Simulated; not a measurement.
# P2Au2Na4, BLYP: a self-consistent calculation at fixed positions

Program: an electronic-structure code (development build), plane waves with its own PAW datasets. The cell is a known structure type with other elements put in, then strained and with its atoms displaced. It was generated, and needn't be a real material.

## Input

Lengths are in Å, energies in eV and positions fractional. Keys for the starting density, mixing and convergence are left out.

```yaml
crystal:
  lattice:
    - [4.452134, 3.623722, -0.020234]
    - [4.466064, -3.640814, 0.015369]
    - [0.003063, 0.0275, -5.676554]
  atoms:
    - { symbol: P, position: [0.20877, 0.784225, 0.754765] }
    - { symbol: P, position: [0.802909, 0.203809, 0.248838] }
    - { symbol: Au, position: [0.505046, 0.503978, 0.002085] }
    - { symbol: Au, position: [0.5001, 0.49977, 0.499854] }
    - { symbol: Na, position: [0.664976, 0.980322, 0.755195] }
    - { symbol: Na, position: [0.343975, 0.023799, 0.255092] }
    - { symbol: Na, position: [0.976555, 0.652735, 0.245296] }
    - { symbol: Na, position: [0.011726, 0.341447, 0.748497] }
kpoints:
  mp_grid: { grid: [3, 3, 3], shift: [0.5, 0.5, 0.5] }
magnetization:
  spin_polarized: false
scf:
  occupations: { method: fermi_dirac }
  lower_state_search: "off"
hamiltonian:
  pseudopotentials: { kind: paw }
  xc: blyp
basis:
  ecutwfc: 420
```

## Result

- Free energy: -33833.6148 eV per cell, -4229.2019 eV per atom (its zero depends on the PAW datasets)
- Energy extrapolated to zero smearing: -33833.6147 eV per cell
- Valence electrons: 84
- k-points at the start of the run: 14
- Spin: not polarised

Electrons near each atom are the smooth valence density's integral over a sphere (radii in Å: P 1.39, Au 1.40, Na 1.40). The spheres may overlap, only waves up to 11 Å⁻¹ are summed, and the values aren't ionic charges.

| Atom | Electrons |
|---|---|
| P 1 | 4.40 |
| P 2 | 4.37 |
| Au 3 | 17.86 |
| Au 4 | 17.86 |
| Na 5 | 8.23 |
| Na 6 | 8.24 |
| Na 7 | 8.24 |
| Na 8 | 8.24 |

Long-wave Fourier components of the smooth valence density, as the integral over the cell of the density times exp(-iG·r), in electrons:

| h k l | d, Å | Re | Im |
|---|---|---|---|
| 0 0 1 | 5.676 | 0.32 | -0.24 |
| 0 1 0 | 5.643 | -24.0 | 0.08 |
| 1 0 0 | 5.622 | -23.2 | 1.28 |
| 1 1 0 | 4.459 | 17.2 | -0.99 |
| 0 1 -1 | 4.016 | -4.55 | 0.53 |
| 1 0 1 | 4.011 | -4.99 | 1.23 |
| 0 1 1 | 3.988 | 4.48 | 0.98 |
| 1 0 -1 | 3.978 | 5.41 | 0.42 |
| 1 -1 0 | 3.632 | 10.1 | 0.19 |
| 1 1 1 | 3.508 | -0.29 | 0.64 |
| 1 1 -1 | 3.505 | 0.23 | -1.05 |
| 1 -1 1 | 3.073 | -22.0 | -0.27 |
| 1 -1 -1 | 3.046 | 21.7 | 0.44 |
| 0 0 2 | 2.838 | -6.87 | 0.14 |

This state isn't known to be the ground state.
